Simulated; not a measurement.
# Sr4Cd8Sb8, a composed functional: a self-consistent calculation at fixed positions

Program: an electronic-structure code (development build), plane waves with its own PAW datasets. The cell is disordered. It was generated, and needn't be a real material.

## Input

Lengths are in Å, energies in eV and positions fractional. Keys for the starting density, mixing and convergence are left out.

```yaml
crystal:
  lattice:
    - [9.941132, 0.924958, 1.020309]
    - [0.007418, 8.193687, -0.170406]
    - [0.043042, -1.339677, 7.933392]
  atoms:
    - { symbol: Sr, position: [0.608537, 0.914382, 0.402681] }
    - { symbol: Sr, position: [0.068428, 0.465183, 0.527337] }
    - { symbol: Sr, position: [0.309863, 0.570711, 0.891169] }
    - { symbol: Sr, position: [0.058424, 0.212903, 0.09128] }
    - { symbol: Cd, position: [0.644666, 0.558104, 0.755311] }
    - { symbol: Cd, position: [0.479364, 0.321746, 0.535746] }
    - { symbol: Cd, position: [0.76988, 0.020293, 0.05129] }
    - { symbol: Cd, position: [0.767308, 0.362328, 0.396911] }
    - { symbol: Cd, position: [0.242087, 0.182044, 0.706708] }
    - { symbol: Cd, position: [0.125275, 0.854983, 0.72308] }
    - { symbol: Cd, position: [0.828046, 0.822356, 0.680747] }
    - { symbol: Cd, position: [0.418611, 0.346299, 0.176151] }
    - { symbol: Sb, position: [0.076482, 0.699907, 0.227059] }
    - { symbol: Sb, position: [0.660654, 0.541897, 0.128689] }
    - { symbol: Sb, position: [0.887711, 0.231815, 0.751588] }
    - { symbol: Sb, position: [0.923384, 0.579791, 0.932504] }
    - { symbol: Sb, position: [0.593186, 0.207588, 0.840226] }
    - { symbol: Sb, position: [0.438183, 0.907232, 0.784671] }
    - { symbol: Sb, position: [0.327033, 0.717798, 0.407644] }
    - { symbol: Sb, position: [0.924768, 0.026562, 0.398085] }
kpoints:
  mp_grid: { grid: [2, 3, 3], shift: [0.0, 0.0, 0.5] }
magnetization:
  spin_polarized: false
scf:
  occupations: { method: fermi_dirac }
  lower_state_search: "off"
hamiltonian:
  pseudopotentials: { kind: paw }
  xc:
    exchange: { pbe: { weight: 1.0, kappa: 0.872, mu: 0.1536 } }
    correlation: { pbe: { weight: 1.0, beta: 0.031 } }
basis:
  ecutwfc: 420
```

## Result

- Free energy: -131396.5559 eV per cell, -6569.8278 eV per atom (its zero depends on the PAW datasets)
- Energy extrapolated to zero smearing: -131396.3802 eV per cell
- Valence electrons: 320
- k-points at the start of the run: 10
- Spin: not polarised

Electrons near each atom are the smooth valence density's integral over a sphere (radii in Å: Sr 1.40, Cd 1.40, Sb 1.40). The spheres may overlap, only waves up to 11 Å⁻¹ are summed, and the values aren't ionic charges.

| Atom | Electrons |
|---|---|
| Sr 1 | 8.01 |
| Sr 2 | 8.04 |
| Sr 3 | 8.02 |
| Sr 4 | 7.99 |
| Cd 5 | 18.70 |
| Cd 6 | 18.71 |
| Cd 7 | 18.68 |
| Cd 8 | 18.69 |
| Cd 9 | 18.72 |
| Cd 10 | 18.70 |
| Cd 11 | 18.69 |
| Cd 12 | 18.67 |
| Sb 13 | 13.09 |
| Sb 14 | 13.03 |
| Sb 15 | 13.08 |
| Sb 16 | 13.07 |
| Sb 17 | 13.04 |
| Sb 18 | 13.04 |
| Sb 19 | 13.00 |
| Sb 20 | 13.08 |

Long-wave Fourier components of the smooth valence density, as its integral over the cell times exp(-iG·r), in electrons:

| h k l | d, Å | Re | Im |
|---|---|---|---|
| 1 0 0 | 9.934 | -3.76 | 33.3 |
| 0 1 0 | 8.002 | -11.4 | -14.6 |
| 0 0 1 | 7.856 | -12.3 | 44.7 |
| 1 1 0 | 6.597 | 34.4 | 25.0 |
| 1 0 1 | 6.520 | 5.51 | 13.7 |
| 0 1 -1 | 6.255 | 3.42 | -20.2 |
| 1 -1 0 | 5.921 | 17.4 | -30.8 |
| 1 0 -1 | 5.858 | -2.68 | 11.7 |
| 1 -1 1 | 5.296 | 23.4 | 18.5 |
| 1 1 -1 | 5.290 | -39.6 | 27.9 |
| 0 1 1 | 5.125 | -10.6 | 26.4 |
| 2 0 0 | 4.967 | -8.24 | 11.8 |
| 1 1 1 | 4.843 | 8.92 | -15.2 |
| 2 1 0 | 4.445 | 6.97 | 3.59 |

This state isn't known to be the ground state.
